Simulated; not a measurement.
# C6Si6, PBE: a self-consistent calculation at fixed positions

Program: an electronic-structure code (development build), plane waves with its own PAW datasets. The cell is a slab in vacuum. It was generated, and needn't be a real material.

## Input

Lengths are in Å, energies in eV and positions fractional. Keys for the starting density, mixing and convergence are left out.

```yaml
crystal:
  lattice:
    - [14.081017, 0.0, 0.0]
    - [0.100147, 3.108911, 0.0]
    - [0.0, 0.0, 14.653407]
  atoms:
    - { symbol: C, position: [0.997773, 0.865656, 0.037132] }
    - { symbol: C, position: [0.49686, 0.903749, 0.032831] }
    - { symbol: C, position: [0.152635, 0.910925, 0.157428] }
    - { symbol: C, position: [0.671115, 0.425072, 0.088182] }
    - { symbol: C, position: [0.851725, 0.884625, 0.154516] }
    - { symbol: C, position: [0.326326, 0.358843, 0.091038] }
    - { symbol: Si, position: [0.11941, 0.871028, 0.042382] }
    - { symbol: Si, position: [0.626699, 0.932529, 0.037232] }
    - { symbol: Si, position: [0.285192, 0.882683, 0.155128] }
    - { symbol: Si, position: [0.79847, 0.334522, 0.088657] }
    - { symbol: Si, position: [0.962076, 0.917582, 0.158966] }
    - { symbol: Si, position: [0.469558, 0.453466, 0.08052] }
kpoints:
  mp_grid: { grid: [2, 6, 1], shift: [0.0, 0.0, 0.0] }
magnetization:
  spin_polarized: false
scf:
  occupations: { method: fermi_dirac }
  lower_state_search: "off"
hamiltonian:
  pseudopotentials: { kind: paw }
  xc: pbe
basis:
  ecutwfc: 420
```

## Result

- Free energy: -5301.5819 eV per cell, -441.7985 eV per atom (its zero depends on the PAW datasets)
- Energy extrapolated to zero smearing: -5301.5115 eV per cell
- Valence electrons: 48
- k-points at the start of the run: 8
- Spin: not polarised

Electrons near each atom are the smooth valence density's integral over a sphere (radii in Å: C 1.06, Si 1.40). The spheres may overlap, only waves up to 11 Å⁻¹ are summed, and the values aren't ionic charges.

| Atom | Electrons |
|---|---|
| C 1 | 3.73 |
| C 2 | 4.21 |
| C 3 | 3.70 |
| C 4 | 4.06 |
| C 5 | 4.13 |
| C 6 | 3.75 |
| Si 7 | 4.08 |
| Si 8 | 4.27 |
| Si 9 | 3.95 |
| Si 10 | 3.89 |
| Si 11 | 4.28 |
| Si 12 | 4.32 |

Long-wave Fourier components of the smooth valence density, as its integral over the cell times exp(-iG·r), in electrons:

| h k l | d, Å | Re | Im |
|---|---|---|---|
| 0 0 1 | 14.653 | 36.6 | -24.4 |
| 1 0 0 | 14.074 | 1.40 | 0.07 |
| 1 0 1 | 10.150 | -1.98 | -2.34 |
| 1 0 -1 | 10.150 | -0.33 | 4.02 |
| 0 0 2 | 7.327 | 13.2 | -31.0 |
| 2 0 0 | 7.037 | 1.42 | -0.16 |
| 1 0 2 | 6.499 | -5.42 | 0.43 |
| 1 0 -2 | 6.499 | -5.17 | 3.45 |
| 2 0 1 | 6.343 | 4.96 | 1.07 |
| 2 0 -1 | 6.343 | 0.78 | -3.96 |
| 2 0 2 | 5.075 | 7.64 | -1.20 |
| 2 0 -2 | 5.075 | 4.03 | -6.25 |
| 0 0 3 | 4.885 | -3.37 | -20.9 |
| 3 0 0 | 4.691 | -0.11 | 0.75 |

This state isn't known to be the ground state.
